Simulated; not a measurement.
# Bi2Cd2, revPBE: a self-consistent calculation at fixed positions

Program: an electronic-structure code (development build), plane waves with its own PAW datasets. The cell is a known structure type with other elements put in, then strained and with its atoms displaced. It was generated, and needn't be a real material.

## Input

Lengths are in Å, energies in eV and positions fractional. Keys for the starting density, mixing and convergence are left out.

```yaml
crystal:
  lattice:
    - [2.413251, 4.246588, -0.055196]
    - [-2.284577, 4.172298, -0.112153]
    - [0.091821, -0.15576, 7.687264]
  atoms:
    - { symbol: Bi, position: [0.285349, 0.332597, 0.368846] }
    - { symbol: Bi, position: [0.58584, 0.710997, 0.897784] }
    - { symbol: Cd, position: [0.379983, 0.28879, 0.005677] }
    - { symbol: Cd, position: [0.737508, 0.561781, 0.501231] }
kpoints:
  mp_grid: { grid: [4, 5, 3], shift: [0.0, 0.0, 0.0] }
magnetization:
  spin_polarized: false
scf:
  occupations: { method: fermi_dirac }
  lower_state_search: "off"
hamiltonian:
  pseudopotentials: { kind: paw }
  xc: revpbe
basis:
  ecutwfc: 420
```

## Result

- Free energy: -41333.8048 eV per cell, -10333.4512 eV per atom (its zero depends on the PAW datasets)
- Energy extrapolated to zero smearing: -41333.7537 eV per cell
- Valence electrons: 70
- k-points at the start of the run: 31
- Spin: not polarised

Electrons near each atom are the smooth valence density's integral over a sphere (radii in Å: Bi 1.40, Cd 1.40). The spheres may overlap, only waves up to 11 Å⁻¹ are summed, and the values aren't ionic charges.

| Atom | Electrons |
|---|---|
| Bi 1 | 12.92 |
| Bi 2 | 12.93 |
| Cd 3 | 18.88 |
| Cd 4 | 18.77 |

Long-wave Fourier components of the smooth valence density, as its integral over the cell times exp(-iG·r), in electrons:

| h k l | d, Å | Re | Im |
|---|---|---|---|
| 0 0 1 | 7.681 | 1.62 | -2.32 |
| 1 1 0 | 4.205 | -23.5 | -4.24 |
| 1 0 0 | 4.156 | -24.1 | 0.16 |
| 0 1 0 | 4.045 | -26.0 | -8.31 |
| 0 0 2 | 3.840 | 32.8 | 17.9 |
| 1 1 -1 | 3.753 | -11.1 | 12.2 |
| 1 0 1 | 3.659 | -25.1 | -18.1 |
| 1 0 -1 | 3.652 | -4.72 | -12.2 |
| 0 1 -1 | 3.641 | 23.7 | -9.43 |
| 1 1 1 | 3.627 | 10.4 | 19.5 |
| 0 1 1 | 3.520 | -0.31 | -5.32 |
| 1 1 -2 | 2.895 | -13.1 | 3.62 |
| 0 1 -2 | 2.844 | -14.0 | -0.11 |
| 1 0 2 | 2.824 | -9.01 | -1.37 |

This state isn't known to be the ground state.
